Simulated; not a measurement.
# Cu5Tb, a composed functional: a self-consistent calculation at fixed positions

Program: an electronic-structure code (development build), plane waves with its own PAW datasets. The cell is a known structure type with other elements put in, at an estimated volume. It was generated, and needn't be a real material.

## Input

Lengths are in Å, energies in eV and positions fractional. Keys for the starting density, mixing and convergence are left out.

```yaml
crystal:
  lattice:
    - [4.986507, 0.0, 0.0]
    - [-2.493254, 4.318445, 0.0]
    - [0.0, 0.0, 4.081862]
  atoms:
    - { symbol: Cu, position: [0.5, 0.0, 0.5] }
    - { symbol: Cu, position: [0.5, 0.5, 0.5] }
    - { symbol: Cu, position: [0.0, 0.5, 0.5] }
    - { symbol: Cu, position: [0.3333, 0.6667, 0.0] }
    - { symbol: Cu, position: [0.6666, 0.3333, 0.0] }
    - { symbol: Tb, position: [0.0, 0.0, 0.0] }
kpoints:
  mp_grid: { grid: [3, 3, 3], shift: [0, 0, 0] }
magnetization:
  spin_polarized: false
scf:
  occupations: { method: fermi_dirac }
hamiltonian:
  pseudopotentials: { kind: paw }
  xc:
    exchange: hjs_pbesol
    correlation: pbesol
    exx: { coeff: 0.158, omega: 0.287 }
basis:
  ecutwfc: 420
```

## Result

The hybrid ran on the mesh above. Its free energy and density were then corrected to a 4×4×5 mesh, by adding the change that a PBEsol run showed between the two meshes.

- Free energy: -42823.1298 eV per cell, -7137.1883 eV per atom (its zero depends on the PAW datasets)
- Valence electrons: 114
- Spin: not polarised

Electrons near each atom are the smooth valence density's integral over a sphere (radii in Å: Cu 1.40, Tb 1.40). The spheres may overlap, only waves up to 11 Å⁻¹ are summed, and the values aren't ionic charges.

| Atom | Electrons |
|---|---|
| Cu 1 | 18.90 |
| Cu 2 | 18.89 |
| Cu 3 | 18.89 |
| Cu 4 | 18.82 |
| Cu 5 | 18.82 |
| Tb 6 | 16.79 |

Long-wave Fourier components of the smooth valence density, as its integral over the cell times exp(-iG·r), in electrons:

| h k l | d, Å | Re | Im |
|---|---|---|---|
| 0 1 0 | 4.318 | -18.7 | 0.00 |
| 1 0 0 | 4.318 | -18.8 | -0.01 |
| 1 -1 0 | 4.318 | -18.8 | -0.01 |
| 0 0 1 | 4.082 | -2.21 | 0.00 |
| 0 1 1 | 2.966 | 11.5 | 0.00 |
| 0 1 -1 | 2.966 | 11.5 | 0.00 |
| 1 0 1 | 2.966 | 11.5 | 0.00 |
| 1 0 -1 | 2.966 | 11.5 | 0.00 |
| 1 -1 1 | 2.966 | 11.5 | 0.00 |
| 1 -1 -1 | 2.966 | 11.5 | 0.00 |
| 1 1 0 | 2.493 | 23.0 | 0.01 |
| 1 -2 0 | 2.493 | 23.0 | 0.01 |
| 2 -1 0 | 2.493 | 23.0 | 0.02 |
| 0 2 0 | 2.159 | 32.5 | 0.00 |

This state isn't known to be the ground state.
